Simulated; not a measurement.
# Ho2Pt4, PBE: a self-consistent calculation at fixed positions

Program: an electronic-structure code (development build), plane waves with its own PAW datasets. The cell is a known structure type with other elements put in, at an estimated volume. It was generated, and needn't be a real material.

## Input

Lengths are in Å, energies in eV and positions fractional. Keys for the starting density, mixing and convergence are left out.

```yaml
crystal:
  lattice:
    - [4.0455974, 4.0455974, 0.0]
    - [6.0683961, 2.0227987, -4.94534593]
    - [2.0227987, 6.0683961, -4.94534593]
  atoms:
    - { symbol: Ho, position: [0.0, 0.0, 0.0], spin: 4.0 }
    - { symbol: Ho, position: [0.5, 0.5, 0.5], spin: 4.0 }
    - { symbol: Pt, position: [0.25, 0.0, 0.5] }
    - { symbol: Pt, position: [0.75, 0.5, 0.0] }
    - { symbol: Pt, position: [0.25, 0.5, 0.0] }
    - { symbol: Pt, position: [0.75, 0.0, 0.5] }
kpoints:
  mp_grid: { grid: [5, 4, 4], shift: [0.0, 0.5, 0.5] }
magnetization:
  spin_polarized: true
scf:
  occupations: { method: gaussian, width: 0.0585 }
hamiltonian:
  pseudopotentials: { kind: paw }
  xc: pbe
basis:
  ecutwfc: 420
```

## Result

- Free energy: -72733.5249 eV per cell, -12122.2541 eV per atom (its zero depends on the PAW datasets)
- Energy extrapolated to zero smearing: -72733.5093 eV per cell
- Valence electrons: 114
- k-points at the start of the run: 40 (the crystal's symmetry wasn't imposed)
- Spin: collinear
- Total spin moment of the cell: about 7.3 μB

Electrons near each atom are the smooth valence density's integral over a sphere (radii in Å: Ho 1.40, Pt 1.40). The spheres may overlap, only waves up to 11 Å⁻¹ are summed, and the values aren't ionic charges. The spin moments are the program's own, from other spheres that don't overlap.

| Atom | Electrons | Spin moment, μB |
|---|---|---|
| Ho 1 | 18.71 | 3.56 |
| Ho 2 | 18.71 | 3.56 |
| Pt 3 | 16.78 | 0.02 |
| Pt 4 | 16.78 | 0.02 |
| Pt 5 | 16.78 | 0.02 |
| Pt 6 | 16.78 | 0.02 |

Long-wave Fourier components of the smooth valence density, as its integral over the cell times exp(-iG·r), in electrons:

| h k l | d, Å | Re | Im |
|---|---|---|---|
| 0 1 1 | 4.945 | -25.1 | 0.00 |
| 1 2 1 | 3.744 | 30.7 | 0.00 |
| 1 0 1 | 3.744 | 30.7 | 0.00 |
| 1 1 0 | 3.744 | 30.7 | 0.00 |
| 1 1 2 | 3.744 | 30.7 | 0.00 |
| 0 1 -1 | 2.861 | -15.0 | 0.00 |
| 2 2 2 | 2.861 | -15.0 | 0.00 |
| 1 0 -1 | 2.556 | 23.9 | 0.00 |
| 1 3 2 | 2.556 | 23.9 | 0.00 |
| 1 2 3 | 2.556 | 23.9 | 0.00 |
| 1 -1 0 | 2.556 | 23.9 | 0.00 |
| 0 0 2 | 2.476 | 58.5 | 0.00 |
| 0 2 0 | 2.476 | 58.5 | 0.00 |
| 2 1 1 | 2.476 | 58.6 | 0.00 |

This state isn't known to be the ground state. An open f shell has many self-consistent states, and a run often ends in a higher one.
